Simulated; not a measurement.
# Te2SbAg, PBE: a self-consistent calculation at fixed positions

Program: an electronic-structure code (development build), plane waves with its own PAW datasets. The cell is strained, with displaced atoms. It was generated, and needn't be a real material.

## Input

Lengths are in Å, energies in eV and positions fractional. Keys for the starting density, mixing and convergence are left out.

```yaml
crystal:
  lattice:
    - [4.30231, 0.016123, 0.034423]
    - [0.016123, 4.305272, 0.00699]
    - [0.048682, 0.009886, 6.174978]
  atoms:
    - { symbol: Te, position: [0.938091, 0.031159, 0.990086] }
    - { symbol: Te, position: [0.453891, 0.514572, 0.483893] }
    - { symbol: Sb, position: [0.019507, 0.018518, 0.486858] }
    - { symbol: Ag, position: [0.552843, 0.484328, 0.009641] }
kpoints:
  mp_grid: { grid: [4, 4, 3], shift: [0.5, 0.0, 0.0] }
magnetization:
  spin_polarized: false
scf:
  occupations: { method: fermi_dirac }
  lower_state_search: "off"
hamiltonian:
  pseudopotentials: { kind: paw }
  xc: pbe
basis:
  ecutwfc: 420
```

## Result

- Free energy: -28034.8488 eV per cell, -7008.7122 eV per atom (its zero depends on the PAW datasets)
- Energy extrapolated to zero smearing: -28034.8308 eV per cell
- Valence electrons: 66
- k-points at the start of the run: 24
- Spin: not polarised

Electrons near each atom are the smooth valence density's integral over a sphere (radii in Å: Te 1.40, Sb 1.40, Ag 1.40). The spheres may overlap, only waves up to 11 Å⁻¹ are summed, and the values aren't ionic charges.

| Atom | Electrons |
|---|---|
| Te 1 | 14.11 |
| Te 2 | 14.10 |
| Sb 3 | 12.98 |
| Ag 4 | 18.03 |

Long-wave Fourier components of the smooth valence density, as the integral over the cell of the density times exp(-iG·r), in electrons:

| h k l | d, Å | Re | Im |
|---|---|---|---|
| 0 0 1 | 6.174 | 4.38 | -2.62 |
| 0 1 0 | 4.305 | -4.36 | -4.05 |
| 1 0 0 | 4.302 | -3.84 | 4.79 |
| 1 0 1 | 3.556 | -3.45 | 14.6 |
| 0 1 1 | 3.537 | -2.70 | -1.53 |
| 0 1 -1 | 3.526 | -2.80 | -5.03 |
| 1 0 -1 | 3.504 | -2.68 | 11.2 |
| 0 0 2 | 3.087 | 40.6 | 3.02 |
| 1 1 0 | 3.054 | 39.8 | -1.38 |
| 1 -1 0 | 3.032 | 37.1 | 3.31 |
| 1 1 1 | 2.752 | 3.24 | -2.58 |
| 1 -1 1 | 2.731 | 1.43 | -5.09 |
| 1 1 -1 | 2.723 | 3.71 | 0.81 |
| 1 -1 -1 | 2.712 | 1.95 | -1.70 |

This state isn't known to be the ground state.
